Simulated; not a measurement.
# S4Fe3, r2SCAN: a self-consistent calculation at fixed positions

Program: an electronic-structure code (development build), plane waves with its own PAW datasets. The cell is a known structure type with other elements put in, then strained and with its atoms displaced. It was generated, and needn't be a real material.

## Input

Lengths are in Å, energies in eV and positions fractional. Keys for the starting density, mixing and convergence are left out.

```yaml
crystal:
  lattice:
    - [0.001514, 5.329964, -0.057902]
    - [5.13998, 0.001514, 0.061594]
    - [2.513625, 2.719437, -5.047189]
  atoms:
    - { symbol: S, position: [0.369867, 0.355512, 0.738552] }
    - { symbol: S, position: [0.624363, 0.085564, 0.275995] }
    - { symbol: S, position: [0.890509, 0.891725, 0.724049] }
    - { symbol: S, position: [0.14179, 0.629779, 0.247422] }
    - { symbol: Fe, position: [0.517015, 0.502146, 0.996751] }
    - { symbol: Fe, position: [0.73462, 0.234702, 0.494921] }
    - { symbol: Fe, position: [0.982603, 0.984122, 0.011786] }
kpoints:
  mp_grid: { grid: [4, 4, 4], shift: [0.0, 0.0, 0.5] }
magnetization:
  spin_polarized: false
scf:
  occupations: { method: cold, width: 0.0689 }
  lower_state_search: "off"
hamiltonian:
  pseudopotentials: { kind: paw }
  xc: r2scan
basis:
  ecutwfc: 500
```

## Result

- Free energy: -17080.1813 eV per cell, -2440.0259 eV per atom (its zero depends on the PAW datasets)
- Energy extrapolated to zero smearing: -17080.1803 eV per cell
- Valence electrons: 72
- k-points at the start of the run: 32
- Spin: not polarised

Electrons near each atom are the smooth valence density's integral over a sphere (radii in Å: S 1.32, Fe 1.40). The spheres may overlap, only waves up to 11 Å⁻¹ are summed, and the values aren't ionic charges.

| Atom | Electrons |
|---|---|
| S 1 | 5.38 |
| S 2 | 5.52 |
| S 3 | 5.39 |
| S 4 | 5.33 |
| Fe 5 | 15.56 |
| Fe 6 | 16.05 |
| Fe 7 | 15.89 |

Long-wave Fourier components of the smooth valence density, as the integral over the cell of the density times exp(-iG·r), in electrons:

| h k l | d, Å | Re | Im |
|---|---|---|---|
| 0 0 1 | 5.047 | 12.2 | -1.19 |
| 1 0 1 | 4.755 | 2.11 | -12.1 |
| 1 0 0 | 4.671 | -1.29 | 15.8 |
| 0 1 0 | 4.623 | 2.67 | -11.7 |
| 0 1 1 | 4.537 | -1.07 | 13.9 |
| 1 1 1 | 3.701 | 12.7 | -3.19 |
| 1 -1 0 | 3.697 | 12.6 | -0.19 |
| 1 -1 1 | 3.029 | 35.1 | 9.09 |
| 1 1 0 | 2.987 | 33.4 | 13.3 |
| 1 1 2 | 2.982 | 34.2 | -7.43 |
| 1 -1 -1 | 2.939 | 32.4 | -10.5 |
| 1 0 2 | 2.873 | -2.15 | 10.8 |
| 0 1 -1 | 2.846 | -2.30 | 13.4 |
| 1 0 -1 | 2.818 | 0.71 | -8.26 |

This state isn't known to be the ground state. Spin polarisation was switched off, and a magnetic state may lie much lower.
